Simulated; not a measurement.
# Ge4Ag8S16Ba4, r2SCAN: a self-consistent calculation at fixed positions

Program: an electronic-structure code (development build), plane waves with its own PAW datasets. The cell is strained, with displaced atoms. It was generated, and needn't be a real material.

## Input

Lengths are in Å, energies in eV and positions fractional. Keys for the starting density, mixing and convergence are left out.

```yaml
crystal:
  lattice:
    - [0.170631, 6.761091, 7.899608]
    - [10.286118, -3.341912, 4.134887]
    - [3.319517, 3.348759, -3.850069]
  atoms:
    - { symbol: Ge, position: [0.242964, 0.13299, 0.642977] }
    - { symbol: Ge, position: [0.250287, 0.631818, 0.138178] }
    - { symbol: Ge, position: [0.755104, 0.359477, 0.86087] }
    - { symbol: Ge, position: [0.748376, 0.881732, 0.371064] }
    - { symbol: Ag, position: [0.371823, 0.437133, 0.688635] }
    - { symbol: Ag, position: [0.385808, 0.931331, 0.215804] }
    - { symbol: Ag, position: [0.859527, 0.188236, 0.4511] }
    - { symbol: Ag, position: [0.874153, 0.685634, 0.939497] }
    - { symbol: Ag, position: [0.121172, 0.307149, 0.053345] }
    - { symbol: Ag, position: [0.112539, 0.817924, 0.590072] }
    - { symbol: Ag, position: [0.613914, 0.056362, 0.81104] }
    - { symbol: Ag, position: [0.635423, 0.559851, 0.304528] }
    - { symbol: S, position: [0.274991, 0.131713, 0.953108] }
    - { symbol: S, position: [0.275115, 0.60704, 0.486222] }
    - { symbol: S, position: [0.766509, 0.37502, 0.228142] }
    - { symbol: S, position: [0.780941, 0.873579, 0.735021] }
    - { symbol: S, position: [0.224649, 0.306816, 0.463109] }
    - { symbol: S, position: [0.235369, 0.794235, 0.971205] }
    - { symbol: S, position: [0.72869, 0.05749, 0.196601] }
    - { symbol: S, position: [0.739471, 0.55645, 0.727165] }
    - { symbol: S, position: [0.078069, 0.038403, 0.509611] }
    - { symbol: S, position: [0.053279, 0.53925, 0.999017] }
    - { symbol: S, position: [0.571513, 0.303777, 0.745966] }
    - { symbol: S, position: [0.581742, 0.789497, 0.269643] }
    - { symbol: S, position: [0.418123, 0.022936, 0.581485] }
    - { symbol: S, position: [0.412319, 0.521112, 0.055357] }
    - { symbol: S, position: [0.928242, 0.273496, 0.809299] }
    - { symbol: S, position: [0.917642, 0.783387, 0.297575] }
    - { symbol: Ba, position: [0.012799, 0.988073, 0.986086] }
    - { symbol: Ba, position: [0.002066, 0.50938, 0.490932] }
    - { symbol: Ba, position: [0.50376, 0.261443, 0.245167] }
    - { symbol: Ba, position: [0.503788, 0.749732, 0.745145] }
kpoints:
  mp_grid: { grid: [2, 2, 3], shift: [0.0, 0.0, 0.5] }
magnetization:
  spin_polarized: false
scf:
  occupations: { method: fermi_dirac }
  lower_state_search: "off"
hamiltonian:
  pseudopotentials: { kind: paw }
  xc: r2scan
basis:
  ecutwfc: 500
```

## Result

- Free energy: -116419.8462 eV per cell, -3638.1202 eV per atom (its zero depends on the PAW datasets)
- Energy extrapolated to zero smearing: -116419.8460 eV per cell
- Valence electrons: 344
- k-points at the start of the run: 8
- Spin: not polarised

Electrons near each atom are the smooth valence density's integral over a sphere (radii in Å: Ge 1.40, Ag 1.40, S 1.32, Ba 1.40). The spheres may overlap, only waves up to 11 Å⁻¹ are summed, and the values aren't ionic charges.

| Atom | Electrons |
|---|---|
| Ge 1 | 13.97 |
| Ge 2 | 13.67 |
| Ge 3 | 13.58 |
| Ge 4 | 13.61 |
| Ag 5 | 18.22 |
| Ag 6 | 18.01 |
| Ag 7 | 18.05 |
| Ag 8 | 18.20 |
| Ag 9 | 18.04 |
| Ag 10 | 18.01 |
| Ag 11 | 18.04 |
| Ag 12 | 17.97 |
| S 13 | 5.80 |
| S 14 | 5.62 |
| S 15 | 5.46 |
| S 16 | 5.48 |
| S 17 | 5.46 |
| S 18 | 5.62 |
| S 19 | 5.46 |
| S 20 | 5.40 |
| S 21 | 5.43 |
| S 22 | 5.40 |
| S 23 | 5.52 |
| S 24 | 5.50 |
| S 25 | 5.49 |
| S 26 | 5.50 |
| S 27 | 5.63 |
| S 28 | 5.53 |
| Ba 29 | 7.35 |
| Ba 30 | 7.35 |
| Ba 31 | 7.35 |
| Ba 32 | 7.34 |

Long-wave Fourier components of the smooth valence density, as the integral over the cell of the density times exp(-iG·r), in electrons:

| h k l | d, Å | Re | Im |
|---|---|---|---|
| 0 1 0 | 11.450 | 0.07 | -0.18 |
| 1 0 0 | 10.268 | 0.94 | 3.07 |
| 1 1 0 | 8.104 | -2.03 | 1.88 |
| 1 -1 0 | 7.255 | -0.46 | -0.59 |
| 0 0 1 | 6.010 | -0.25 | 6.55 |
| 0 2 0 | 5.725 | -2.07 | 4.09 |
| 0 1 1 | 5.585 | 2.80 | 4.25 |
| 1 0 -1 | 5.494 | -2.19 | -6.16 |
| 1 2 0 | 5.254 | -38.8 | -2.31 |
| 2 0 0 | 5.134 | -34.1 | 0.50 |
| 0 1 -1 | 5.091 | -39.9 | -1.37 |
| 1 -1 -1 | 5.039 | -37.0 | -6.11 |
| 1 0 1 | 4.925 | 7.30 | 4.08 |
| 2 1 0 | 4.891 | 2.57 | 1.18 |

This state isn't known to be the ground state.
